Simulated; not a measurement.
# Pb2Ba2Ge2, r2SCAN: a self-consistent calculation at fixed positions

Program: an electronic-structure code (development build), plane waves with its own PAW datasets. The cell is a known structure type with other elements put in, at an estimated volume. It was generated, and needn't be a real material.

## Input

Lengths are in Å, energies in eV and positions fractional. Keys for the starting density, mixing and convergence are left out.

```yaml
crystal:
  lattice:
    - [4.838454, 0.0, 0.0]
    - [0.0, 4.838454, 0.0]
    - [0.0, 0.0, 8.460766]
  atoms:
    - { symbol: Pb, position: [0.0, 0.0, 0.0] }
    - { symbol: Pb, position: [0.5, 0.5, 0.0] }
    - { symbol: Ba, position: [0.0, 0.5, 0.168] }
    - { symbol: Ba, position: [0.5, 0.0, 0.832] }
    - { symbol: Ge, position: [0.0, 0.5, 0.688] }
    - { symbol: Ge, position: [0.5, 0.0, 0.312] }
kpoints:
  mp_grid: { grid: [4, 4, 2], shift: [0.0, 0.0, 0.0] }
magnetization:
  spin_polarized: false
scf:
  occupations: { method: gaussian, width: 0.2896 }
  lower_state_search: "off"
hamiltonian:
  pseudopotentials: { kind: paw }
  xc: r2scan
basis:
  ecutwfc: 500
```

## Result

- Free energy: -44369.4375 eV per cell, -7394.9062 eV per atom (its zero depends on the PAW datasets)
- Energy extrapolated to zero smearing: -44369.3461 eV per cell
- Valence electrons: 76
- k-points at the start of the run: 12
- Spin: not polarised

Electrons near each atom are the smooth valence density's integral over a sphere (radii in Å: Pb 1.40, Ba 1.40, Ge 1.40). The spheres may overlap, only waves up to 11 Å⁻¹ are summed, and the values aren't ionic charges.

| Atom | Electrons |
|---|---|
| Pb 1 | 12.41 |
| Pb 2 | 12.41 |
| Ba 3 | 7.72 |
| Ba 4 | 7.72 |
| Ge 5 | 12.46 |
| Ge 6 | 12.46 |

Long-wave Fourier components of the smooth valence density, as its integral over the cell times exp(-iG·r), in electrons:

| h k l | d, Å | Re | Im |
|---|---|---|---|
| 0 0 1 | 8.461 | 23.9 | 0.00 |
| 0 0 2 | 4.230 | -1.96 | 0.00 |
| 0 1 1 | 4.200 | 0.00 | -11.4 |
| 0 1 -1 | 4.200 | 0.00 | 11.4 |
| 1 0 1 | 4.200 | 0.00 | 11.4 |
| 1 0 -1 | 4.200 | 0.00 | -11.4 |
| 1 1 0 | 3.421 | -11.9 | 0.00 |
| 1 -1 0 | 3.421 | -11.9 | 0.00 |
| 0 1 2 | 3.185 | 0.00 | 20.5 |
| 0 1 -2 | 3.185 | 0.00 | -20.5 |
| 1 0 2 | 3.185 | 0.00 | -20.5 |
| 1 0 -2 | 3.185 | 0.00 | 20.5 |
| 1 1 1 | 3.172 | 19.5 | 0.00 |
| 1 1 -1 | 3.172 | 19.5 | 0.00 |

This state isn't known to be the ground state.
